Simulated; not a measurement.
# Cu4K4P8, PBE: a self-consistent calculation at fixed positions

Program: an electronic-structure code (development build), plane waves with its own PAW datasets. The cell is disordered. It was generated, and needn't be a real material.

## Input

Lengths are in Å, energies in eV and positions fractional. Keys for the starting density, mixing and convergence are left out.

```yaml
crystal:
  lattice:
    - [6.869576, -0.905678, -0.645149]
    - [-1.036775, 7.283658, -0.714945]
    - [0.493846, -2.162349, 8.291641]
  atoms:
    - { symbol: Cu, position: [0.894215, 0.469416, 0.943779] }
    - { symbol: Cu, position: [0.157208, 0.715629, 0.814415] }
    - { symbol: Cu, position: [0.341589, 0.13107, 0.744808] }
    - { symbol: Cu, position: [0.485202, 0.833972, 0.322334] }
    - { symbol: K, position: [0.59531, 0.545019, 0.71137] }
    - { symbol: K, position: [0.462336, 0.078783, 0.086763] }
    - { symbol: K, position: [0.769723, 0.573061, 0.318653] }
    - { symbol: K, position: [0.156995, 0.403126, 0.449482] }
    - { symbol: P, position: [0.911444, 0.97652, 0.286739] }
    - { symbol: P, position: [0.165877, 0.894327, 0.447583] }
    - { symbol: P, position: [0.705313, 0.203981, 0.429717] }
    - { symbol: P, position: [0.208118, 0.518906, 0.136231] }
    - { symbol: P, position: [0.927596, 0.227127, 0.107893] }
    - { symbol: P, position: [0.639976, 0.972452, 0.636186] }
    - { symbol: P, position: [0.886619, 0.884963, 0.960997] }
    - { symbol: P, position: [0.961542, 0.892666, 0.679706] }
kpoints:
  mp_grid: { grid: [3, 3, 3], shift: [0.0, 0.5, 0.5] }
magnetization:
  spin_polarized: false
scf:
  occupations: { method: fermi_dirac }
  lower_state_search: "off"
hamiltonian:
  pseudopotentials: { kind: paw }
  xc: pbe
basis:
  ecutwfc: 420
```

## Result

- Free energy: -38691.1278 eV per cell, -2418.1955 eV per atom (its zero depends on the PAW datasets)
- Energy extrapolated to zero smearing: -38690.9885 eV per cell
- Valence electrons: 152
- k-points at the start of the run: 14
- Spin: not polarised

Electrons near each atom are the smooth valence density's integral over a sphere (radii in Å: Cu 1.40, K 1.40, P 1.39). The spheres may overlap, only waves up to 11 Å⁻¹ are summed, and the values aren't ionic charges.

| Atom | Electrons |
|---|---|
| Cu 1 | 18.10 |
| Cu 2 | 18.16 |
| Cu 3 | 18.11 |
| Cu 4 | 18.27 |
| K 5 | 7.90 |
| K 6 | 7.87 |
| K 7 | 7.95 |
| K 8 | 7.91 |
| P 9 | 4.25 |
| P 10 | 4.25 |
| P 11 | 4.24 |
| P 12 | 4.20 |
| P 13 | 4.37 |
| P 14 | 4.11 |
| P 15 | 4.37 |
| P 16 | 4.37 |

Long-wave Fourier components of the smooth valence density, as its integral over the cell times exp(-iG·r), in electrons:

| h k l | d, Å | Re | Im |
|---|---|---|---|
| 0 0 1 | 8.001 | 6.33 | 13.5 |
| 1 0 0 | 6.691 | 1.44 | -9.54 |
| 0 1 0 | 6.658 | 1.11 | 15.5 |
| 0 1 -1 | 6.377 | -18.1 | -0.20 |
| 1 -1 0 | 5.543 | -31.8 | -17.1 |
| 1 0 -1 | 5.404 | 0.36 | -7.39 |
| 1 -1 1 | 5.110 | 18.1 | -13.6 |
| 1 0 1 | 4.898 | 39.1 | 15.7 |
| 0 1 1 | 4.395 | -8.25 | -7.98 |
| 1 1 -1 | 4.242 | 12.6 | -2.12 |
| 1 1 0 | 4.179 | -25.4 | -14.6 |
| 0 1 -2 | 4.157 | 5.78 | -4.33 |
| 1 -1 -1 | 4.151 | -53.5 | -18.0 |
| 0 0 2 | 4.001 | -24.6 | 30.0 |

This state isn't known to be the ground state.
